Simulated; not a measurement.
# NiMn, PBE: a self-consistent calculation at fixed positions

Program: an electronic-structure code (development build), plane waves with its own PAW datasets. The cell is a known structure type with other elements put in, at an estimated volume, with no exact symmetry. It was generated, and needn't be a real material.

## Input

Lengths are in Å, energies in eV and positions fractional. Keys for the starting density, mixing and convergence are left out.

```yaml
crystal:
  lattice:
    - [2.49802815, 0.0299242, 0.01501895]
    - [0.07511443, 2.53278907, -0.1218788]
    - [0.03800414, 0.09001135, 3.50226739]
  atoms:
    - { symbol: Ni, position: [0.007205627, 0.00859736, 0.999348424], spin: 1.36, spin_axis: [0.0, 0.0, 1.0] }
    - { symbol: Mn, position: [0.458402065, 0.492474444, 0.50088751], spin: 3.06, spin_axis: [1.0, 0.0, 0.0] }
kpoints:
  mp_grid: { grid: [7, 7, 5], shift: [0.5, 0.5, 0.0] }
magnetization:
  noncollinear: true
  spin_orbit: false
scf:
  occupations: { method: fermi_dirac, width: 0.1084 }
hamiltonian:
  pseudopotentials: { kind: paw }
  xc: pbe
basis:
  ecutwfc: 420
```

## Result

The moments were held by a constraint that the input above leaves out: spin_locking {"lock_directions": true}.

- Free energy: -9738.4049 eV per cell, -4869.2024 eV per atom (its zero depends on the PAW datasets)
- Energy extrapolated to zero smearing: -9738.3411 eV per cell
- Valence electrons: 33
- k-points at the start of the run: 123
- Spin: spinor wavefunctions
- Total spin moment of the cell: about (1.8, 0.0, 0.0) μB

Electrons near each atom are the smooth valence density's integral over a sphere (radii in Å: Ni 1.38, Mn 1.40). The spheres may overlap, only waves up to 11 Å⁻¹ are summed, and the values aren't ionic charges. The spin moments are the program's own, under a smooth weight round each atom that overlaps its neighbours', so an atom can show some of a neighbour's spin and they needn't add up to the total.

| Atom | Electrons | Spin moment (x, y, z), μB |
|---|---|---|
| Ni 1 | 18.11 | 0.05, 0.00, 0.00 |
| Mn 2 | 14.97 | 1.65, 0.00, 0.00 |

Long-wave Fourier components of the smooth valence density, as the integral over the cell of the density times exp(-iG·r), in electrons:

| h k l | d, Å | Re | Im |
|---|---|---|---|
| 0 0 1 | 3.502 | 3.19 | 0.12 |
| 0 1 0 | 2.534 | 3.16 | -1.11 |
| 1 0 0 | 2.496 | 3.46 | -2.92 |
| 0 1 -1 | 2.076 | 18.4 | -0.21 |
| 1 0 1 | 2.050 | 18.0 | 1.49 |
| 0 1 1 | 2.031 | 18.1 | -0.21 |
| 1 0 -1 | 2.015 | 17.7 | 1.46 |
| 1 1 0 | 1.816 | 15.9 | 1.08 |
| 0 0 2 | 1.751 | 15.7 | 0.00 |
| 1 -1 0 | 1.742 | 15.4 | 1.43 |
| 1 1 -1 | 1.615 | 2.95 | -2.65 |
| 1 1 1 | 1.610 | 2.94 | -2.51 |
| 1 -1 1 | 1.578 | 2.81 | -1.05 |
| 1 -1 -1 | 1.542 | 2.78 | -1.14 |
